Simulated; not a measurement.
# Sb11Rh11Mn11, LDA: a self-consistent calculation at fixed positions

Program: an electronic-structure code (development build), plane waves with its own PAW datasets. The cell is a slab in vacuum. It was generated, and needn't be a real material.

## Input

Lengths are in Å, energies in eV and positions fractional. Keys for the starting density, mixing and convergence are left out.

```yaml
crystal:
  lattice:
    - [4.41754, 0.0, 0.0]
    - [-2.232307, 3.833512, 0.0]
    - [0.0, 0.0, 48.448576]
  atoms:
    - { symbol: Sb, position: [0.94945, 0.073904, 0.01921] }
    - { symbol: Sb, position: [0.639055, 0.450837, 0.094515] }
    - { symbol: Sb, position: [0.370774, 0.824845, 0.169513] }
    - { symbol: Sb, position: [0.013972, 0.132688, 0.243449] }
    - { symbol: Sb, position: [0.773659, 0.510653, 0.321967] }
    - { symbol: Sb, position: [0.497937, 0.910421, 0.395846] }
    - { symbol: Sb, position: [0.205439, 0.224926, 0.469747] }
    - { symbol: Sb, position: [0.914655, 0.569135, 0.542164] }
    - { symbol: Sb, position: [0.590133, 0.927694, 0.619343] }
    - { symbol: Sb, position: [0.338345, 0.321627, 0.69131] }
    - { symbol: Sb, position: [0.029263, 0.662449, 0.771052] }
    - { symbol: Rh, position: [0.626866, 0.451559, 0.040813] }
    - { symbol: Rh, position: [0.34049, 0.775375, 0.109794] }
    - { symbol: Rh, position: [0.022098, 0.150315, 0.189648] }
    - { symbol: Rh, position: [0.72589, 0.497993, 0.263515] }
    - { symbol: Rh, position: [0.450136, 0.854987, 0.33871] }
    - { symbol: Rh, position: [0.143722, 0.213529, 0.41173] }
    - { symbol: Rh, position: [0.830179, 0.52233, 0.487342] }
    - { symbol: Rh, position: [0.54648, 0.905691, 0.563133] }
    - { symbol: Rh, position: [0.270029, 0.259615, 0.637356] }
    - { symbol: Rh, position: [0.973838, 0.58085, 0.714021] }
    - { symbol: Rh, position: [0.713804, 0.03621, 0.789591] }
    - { symbol: Mn, position: [0.252636, 0.745665, 0.059149] }
    - { symbol: Mn, position: [0.006324, 0.123305, 0.129025] }
    - { symbol: Mn, position: [0.679657, 0.476186, 0.204025] }
    - { symbol: Mn, position: [0.413926, 0.800357, 0.282257] }
    - { symbol: Mn, position: [0.142452, 0.19258, 0.355793] }
    - { symbol: Mn, position: [0.854466, 0.560476, 0.432449] }
    - { symbol: Mn, position: [0.57678, 0.907007, 0.502414] }
    - { symbol: Mn, position: [0.277882, 0.276379, 0.584395] }
    - { symbol: Mn, position: [0.971527, 0.666292, 0.660016] }
    - { symbol: Mn, position: [0.706554, 0.006274, 0.729955] }
    - { symbol: Mn, position: [0.371063, 0.315672, 0.809115] }
kpoints:
  mp_grid: { grid: [5, 5, 1], shift: [0.0, 0.0, 0.0] }
magnetization:
  spin_polarized: false
scf:
  occupations: { method: fermi_dirac }
  lower_state_search: "off"
hamiltonian:
  pseudopotentials: { kind: paw }
  xc: lda
basis:
  ecutwfc: 420
```

## Result

- Free energy: -180991.6280 eV per cell, -5484.5948 eV per atom (its zero depends on the PAW datasets)
- Energy extrapolated to zero smearing: -180990.1041 eV per cell
- Valence electrons: 517
- k-points at the start of the run: 13
- Spin: not polarised

Electrons near each atom are the smooth valence density's integral over a sphere (radii in Å: Sb 1.40, Rh 1.40, Mn 1.40). The spheres may overlap, only waves up to 11 Å⁻¹ are summed, and the values aren't ionic charges.

| Atom | Electrons |
|---|---|
| Sb 1 | 13.02 |
| Sb 2 | 13.25 |
| Sb 3 | 13.10 |
| Sb 4 | 13.15 |
| Sb 5 | 13.15 |
| Sb 6 | 13.16 |
| Sb 7 | 13.18 |
| Sb 8 | 13.10 |
| Sb 9 | 13.14 |
| Sb 10 | 13.17 |
| Sb 11 | 13.11 |
| Rh 12 | 16.26 |
| Rh 13 | 16.39 |
| Rh 14 | 16.33 |
| Rh 15 | 16.24 |
| Rh 16 | 16.33 |
| Rh 17 | 16.31 |
| Rh 18 | 16.42 |
| Rh 19 | 16.23 |
| Rh 20 | 16.37 |
| Rh 21 | 16.34 |
| Rh 22 | 16.19 |
| Mn 23 | 14.28 |
| Mn 24 | 14.13 |
| Mn 25 | 14.19 |
| Mn 26 | 14.15 |
| Mn 27 | 14.21 |
| Mn 28 | 14.17 |
| Mn 29 | 14.25 |
| Mn 30 | 14.18 |
| Mn 31 | 14.23 |
| Mn 32 | 14.22 |
| Mn 33 | 13.99 |

Long-wave Fourier components of the smooth valence density, as its integral over the cell times exp(-iG·r), in electrons:

| h k l | d, Å | Re | Im |
|---|---|---|---|
| 0 0 1 | 48.449 | -88.8 | -54.7 |
| 0 0 2 | 24.224 | -40.0 | -78.8 |
| 0 0 3 | 16.149 | 4.33 | -71.5 |
| 0 0 4 | 12.112 | 19.5 | -34.2 |
| 0 0 5 | 9.690 | 11.3 | -13.7 |
| 0 0 6 | 8.075 | -4.11 | 0.18 |
| 0 0 7 | 6.921 | -26.3 | -11.3 |
| 0 0 8 | 6.056 | -17.2 | -15.9 |
| 0 0 9 | 5.383 | 3.39 | -29.4 |
| 0 0 10 | 4.845 | 25.8 | -11.2 |
| 0 0 11 | 4.404 | 10.7 | -1.45 |
| 0 0 12 | 4.037 | -9.13 | -6.97 |
| 1 -1 0 | 3.838 | 0.86 | 2.44 |
| 0 1 0 | 3.833 | -2.70 | -6.28 |

This state isn't known to be the ground state.
